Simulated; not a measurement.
# Bi2Fe2S6, PBE +U: a self-consistent calculation at fixed positions

Program: an electronic-structure code (development build), plane waves with its own PAW datasets. The cell is a known structure type with other elements put in, at an estimated volume. It was generated, and needn't be a real material.

## Input

Lengths are in Å, energies in eV and positions fractional. Keys for the starting density, mixing and convergence are left out.

```yaml
crystal:
  lattice:
    - [6.56971607, 0.0, 0.0]
    - [-3.28485754, 5.68955174, 0.0]
    - [-3.28485754, 1.89651725, 5.44985732]
  atoms:
    - { symbol: Bi, position: [0.0, 0.0, 0.0], spin: 0.0 }
    - { symbol: Bi, position: [0.5, 0.5, 0.5], spin: 0.0 }
    - { symbol: Fe, position: [0.22288, 0.77712, 0.66864], spin: 4.0 }
    - { symbol: Fe, position: [0.72288, 0.27712, 0.16864], spin: -4.0 }
    - { symbol: S, position: [0.40564, 0.06156, 0.86632], spin: 0.0 }
    - { symbol: S, position: [0.93844, 0.47776, 0.86632], spin: 0.0 }
    - { symbol: S, position: [0.52224, 0.59436, 0.86632], spin: 0.0 }
    - { symbol: S, position: [0.43844, 0.09436, 0.36632], spin: 0.0 }
    - { symbol: S, position: [0.02224, 0.56156, 0.36632], spin: 0.0 }
    - { symbol: S, position: [0.90564, 0.97776, 0.36632], spin: 0.0 }
kpoints:
  mp_grid: { grid: [4, 4, 4], shift: [0.0, 0.0, 0.0] }
magnetization:
  spin_polarized: true
scf:
  occupations: { method: gaussian, width: 0.0207 }
hamiltonian:
  pseudopotentials: { kind: paw }
  xc: pbe
  hubbard:
    projectors: all-electron-ortho-atomic
    sites:
      - { species: Fe, l: d, u_eff: 4.74 }
      - { species: S, l: p, u_eff: 0.0 }
    v: [{ species: [Fe, S], l: [d, p], v: 1.46, r_cut: 2.757 }]
basis:
  ecutwfc: 420
```

## Result

- Free energy: -39165.4502 eV per cell, -3916.5450 eV per atom (its zero depends on the PAW datasets)
- Energy extrapolated to zero smearing: -39165.4502 eV per cell
- Valence electrons: 98
- k-points at the start of the run: 14
- Spin: collinear
- Total spin moment of the cell: about 0.0 μB

Electrons near each atom are the smooth valence density's integral over a sphere (radii in Å: Bi 1.40, Fe 1.40, S 1.32). The spheres may overlap, only waves up to 11 Å⁻¹ are summed, and the values aren't ionic charges. The spin moments are the program's own, from other spheres that don't overlap.

| Atom | Electrons | Spin moment, μB |
|---|---|---|
| Bi 1 | 12.61 | 0.00 |
| Bi 2 | 12.61 | 0.00 |
| Fe 3 | 15.57 | 3.48 |
| Fe 4 | 15.57 | -3.48 |
| S 5 | 5.38 | 0.02 |
| S 6 | 5.38 | 0.02 |
| S 7 | 5.38 | 0.02 |
| S 8 | 5.38 | -0.02 |
| S 9 | 5.38 | -0.02 |
| S 10 | 5.38 | -0.02 |

Long-wave Fourier components of the smooth valence density, as its integral over the cell times exp(-iG·r), in electrons:

| h k l | d, Å | Re | Im |
|---|---|---|---|
| 1 -1 0 | 4.670 | -8.91 | -14.5 |
| 0 1 1 | 4.670 | -8.91 | -14.5 |
| 1 0 -1 | 4.670 | -8.91 | 14.5 |
| 0 1 -1 | 3.320 | 32.2 | -10.6 |
| 1 -1 -2 | 3.320 | 32.2 | -10.6 |
| 1 0 1 | 3.320 | 32.2 | 10.6 |
| 1 1 0 | 3.285 | 33.9 | 0.00 |
| 1 -2 -1 | 3.285 | 33.9 | 0.00 |
| 2 -1 -1 | 3.285 | 33.9 | 0.00 |
| 1 1 1 | 2.813 | 4.88 | -4.30 |
| 1 1 -1 | 2.813 | -4.88 | -4.30 |
| 1 -2 0 | 2.813 | 4.88 | -4.30 |
| 1 -2 -2 | 2.813 | -4.88 | -4.30 |
| 2 -1 0 | 2.813 | -4.88 | 4.30 |

This state isn't known to be the ground state.
